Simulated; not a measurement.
# O7Be4Te, PBE: a self-consistent calculation at fixed positions

Program: an electronic-structure code (development build), plane waves with its own PAW datasets. The cell is strained, with displaced atoms. It was generated, and needn't be a real material.

## Input

Lengths are in Å, energies in eV and positions fractional. Keys for the starting density, mixing and convergence are left out.

```yaml
crystal:
  lattice:
    - [-0.089205, 3.7715, 3.799265]
    - [3.813127, 0.002511, 3.707549]
    - [3.87395, 3.740607, -0.058312]
  atoms:
    - { symbol: O, position: [0.736748, 0.792134, 0.72301] }
    - { symbol: O, position: [0.731829, 0.246647, 0.296723] }
    - { symbol: O, position: [0.769357, 0.221189, 0.763831] }
    - { symbol: O, position: [0.212088, 0.714725, 0.797684] }
    - { symbol: O, position: [0.190713, 0.761931, 0.28465] }
    - { symbol: O, position: [0.757196, 0.750975, 0.251492] }
    - { symbol: O, position: [0.266294, 0.230126, 0.779239] }
    - { symbol: Be, position: [0.656156, 0.69604, 0.57467] }
    - { symbol: Be, position: [0.139832, 0.64028, 0.635674] }
    - { symbol: Be, position: [0.576969, 0.65984, 0.153831] }
    - { symbol: Be, position: [0.605165, 0.132408, 0.57526] }
    - { symbol: Te, position: [0.992843, 0.022197, 0.992975] }
kpoints:
  mp_grid: { grid: [4, 4, 4], shift: [0.5, 0.0, 0.0] }
magnetization:
  spin_polarized: false
scf:
  occupations: { method: fermi_dirac }
  lower_state_search: "off"
hamiltonian:
  pseudopotentials: { kind: paw }
  xc: pbe
basis:
  ecutwfc: 420
```

## Result

- Free energy: -11325.3425 eV per cell, -943.7785 eV per atom (its zero depends on the PAW datasets)
- Energy extrapolated to zero smearing: -11325.3425 eV per cell
- Valence electrons: 66
- k-points at the start of the run: 32
- Spin: not polarised

Electrons near each atom are the smooth valence density's integral over a sphere (radii in Å: O 0.95, Be 1.31, Te 1.40). The spheres may overlap, only waves up to 11 Å⁻¹ are summed, and the values aren't ionic charges.

| Atom | Electrons |
|---|---|
| O 1 | 5.99 |
| O 2 | 5.97 |
| O 3 | 5.92 |
| O 4 | 5.90 |
| O 5 | 5.93 |
| O 6 | 5.98 |
| O 7 | 5.91 |
| Be 8 | 4.75 |
| Be 9 | 5.07 |
| Be 10 | 3.19 |
| Be 11 | 6.55 |
| Te 12 | 15.89 |

Long-wave Fourier components of the smooth valence density, as the integral over the cell of the density times exp(-iG·r), in electrons:

| h k l | d, Å | Re | Im |
|---|---|---|---|
| 1 0 0 | 4.476 | 12.7 | 7.53 |
| 0 0 1 | 4.428 | 9.18 | 6.67 |
| 1 1 1 | 4.341 | 8.81 | -7.31 |
| 0 1 0 | 4.337 | 13.1 | 5.21 |
| 0 1 1 | 3.886 | 15.6 | -0.20 |
| 1 1 0 | 3.780 | 14.6 | 5.06 |
| 1 0 1 | 3.755 | 16.1 | -2.99 |
| 1 0 -1 | 2.764 | 4.34 | -2.82 |
| 1 -1 0 | 2.710 | 4.10 | 1.09 |
| 1 1 2 | 2.691 | 4.23 | 2.79 |
| 2 1 1 | 2.675 | 4.38 | 2.77 |
| 1 2 1 | 2.658 | 4.00 | -2.80 |
| 0 1 -1 | 2.652 | 3.09 | -3.10 |
| 1 -1 -1 | 2.362 | 11.6 | -1.56 |

This state isn't known to be the ground state.
